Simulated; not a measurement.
# V2N2, PBE: a self-consistent calculation at fixed positions

Program: an electronic-structure code (development build), plane waves with its own PAW datasets. The cell is strained, with displaced atoms. It was generated, and needn't be a real material.

## Input

Lengths are in Å, energies in eV and positions fractional. Keys for the starting density, mixing and convergence are left out.

```yaml
crystal:
  lattice:
    - [-2.079445, 4.178468, 2.07369]
    - [2.089402, 0.002372, 2.078903]
    - [2.091437, 2.095062, 0.000336]
  atoms:
    - { symbol: V, position: [0.259149, 0.754381, 0.498423] }
    - { symbol: V, position: [0.748235, 0.235075, 0.517915] }
    - { symbol: "N", position: [0.002322, 0.995132, 0.982325] }
    - { symbol: "N", position: [0.498544, 0.488196, 0.006954] }
kpoints:
  mp_grid: { grid: [4, 7, 7], shift: [0.5, 0.0, 0.5] }
magnetization:
  spin_polarized: false
scf:
  occupations: { method: fermi_dirac }
  lower_state_search: "off"
hamiltonian:
  pseudopotentials: { kind: paw }
  xc: pbe
basis:
  ecutwfc: 420
```

## Result

- Free energy: -6596.6874 eV per cell, -1649.1719 eV per atom (its zero depends on the PAW datasets)
- Energy extrapolated to zero smearing: -6596.6281 eV per cell
- Valence electrons: 36
- k-points at the start of the run: 98
- Spin: not polarised

Electrons near each atom are the smooth valence density's integral over a sphere (radii in Å: V 1.40, N 1.02). The spheres may overlap, only waves up to 11 Å⁻¹ are summed, and the values aren't ionic charges.

| Atom | Electrons |
|---|---|
| V 1 | 12.94 |
| V 2 | 12.89 |
| N 3 | 5.01 |
| N 4 | 5.06 |

Long-wave Fourier components of the smooth valence density, as its integral over the cell times exp(-iG·r), in electrons:

| h k l | d, Å | Re | Im |
|---|---|---|---|
| 1 0 0 | 4.807 | -0.73 | -0.08 |
| 1 0 1 | 2.523 | -0.41 | 0.42 |
| 0 1 1 | 2.520 | -0.02 | 0.33 |
| 0 1 0 | 2.509 | 0.90 | -0.10 |
| 1 1 1 | 2.411 | -8.40 | 1.06 |
| 0 0 1 | 2.411 | -8.37 | 0.92 |
| 1 -1 0 | 2.408 | -8.37 | 0.48 |
| 2 0 0 | 2.404 | -8.33 | 0.62 |
| 2 0 1 | 2.091 | 16.4 | -1.04 |
| 1 -1 -1 | 2.088 | 16.4 | -0.45 |
| 1 1 0 | 2.077 | 16.2 | 0.34 |
| 2 -1 0 | 1.915 | 0.08 | -0.01 |
| 2 1 1 | 1.913 | 0.72 | 0.08 |
| 1 0 -1 | 1.912 | 1.02 | -0.33 |

This state isn't known to be the ground state.
